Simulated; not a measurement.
# B2Fe2O6, r2SCAN: a self-consistent calculation at fixed positions

Program: an electronic-structure code (development build), plane waves with its own PAW datasets. The cell is strained, with displaced atoms. It was generated, and needn't be a real material.

## Input

Lengths are in Å, energies in eV and positions fractional. Keys for the starting density, mixing and convergence are left out.

```yaml
crystal:
  lattice:
    - [2.246588, 4.03419, 0.001753]
    - [-2.301681, 4.065997, -0.000963]
    - [0.0212, -2.699586, 4.71125]
  atoms:
    - { symbol: B, position: [0.241464, 0.250151, 0.750908] }
    - { symbol: B, position: [0.757055, 0.733011, 0.252842] }
    - { symbol: Fe, position: [0.007487, 0.993975, 0.009636] }
    - { symbol: Fe, position: [0.49102, 0.500858, 0.494266] }
    - { symbol: O, position: [0.551005, 0.946203, 0.75007] }
    - { symbol: O, position: [0.228034, 0.564264, 0.749954] }
    - { symbol: O, position: [0.95074, 0.245467, 0.7472] }
    - { symbol: O, position: [0.440849, 0.049461, 0.258917] }
    - { symbol: O, position: [0.749438, 0.446085, 0.246639] }
    - { symbol: O, position: [0.048053, 0.760648, 0.25354] }
kpoints:
  mp_grid: { grid: [5, 5, 4], shift: [0.5, 0.5, 0.0] }
magnetization:
  spin_polarized: false
scf:
  occupations: { method: gaussian, width: 0.0401 }
  lower_state_search: "off"
hamiltonian:
  pseudopotentials: { kind: paw }
  xc: r2scan
basis:
  ecutwfc: 500
```

## Result

- Free energy: -12698.4814 eV per cell, -1269.8481 eV per atom (its zero depends on the PAW datasets)
- Energy extrapolated to zero smearing: -12698.4762 eV per cell
- Valence electrons: 74
- k-points at the start of the run: 51
- Spin: not polarised

Electrons near each atom are the smooth valence density's integral over a sphere (radii in Å: B 1.15, Fe 1.40, O 0.95). The spheres may overlap, only waves up to 11 Å⁻¹ are summed, and the values aren't ionic charges.

| Atom | Electrons |
|---|---|
| B 1 | 5.11 |
| B 2 | 5.03 |
| Fe 3 | 16.23 |
| Fe 4 | 15.98 |
| O 5 | 5.86 |
| O 6 | 5.84 |
| O 7 | 5.91 |
| O 8 | 5.84 |
| O 9 | 5.93 |
| O 10 | 5.88 |

Long-wave Fourier components of the smooth valence density, as the integral over the cell of the density times exp(-iG·r), in electrons:

| h k l | d, Å | Re | Im |
|---|---|---|---|
| 0 0 1 | 4.712 | -0.44 | -1.25 |
| 1 1 -1 | 3.893 | 0.62 | 0.90 |
| 0 1 0 | 3.838 | 0.47 | 0.96 |
| 1 0 0 | 3.799 | 0.96 | -1.46 |
| 1 1 0 | 3.514 | 18.0 | -0.01 |
| 0 1 -1 | 3.475 | 17.9 | 0.63 |
| 1 0 -1 | 3.441 | 18.0 | -0.02 |
| 1 1 -2 | 2.662 | 26.1 | 1.91 |
| 0 1 1 | 2.644 | 25.0 | 0.12 |
| 1 0 1 | 2.633 | 25.5 | 0.50 |
| 0 0 2 | 2.356 | -4.40 | -0.15 |
| 1 2 -1 | 2.336 | 9.95 | 1.11 |
| 1 1 1 | 2.318 | -0.07 | -1.98 |
| 2 1 -1 | 2.308 | 10.0 | 0.50 |

This state isn't known to be the ground state. Spin polarisation was switched off, and a magnetic state may lie much lower.
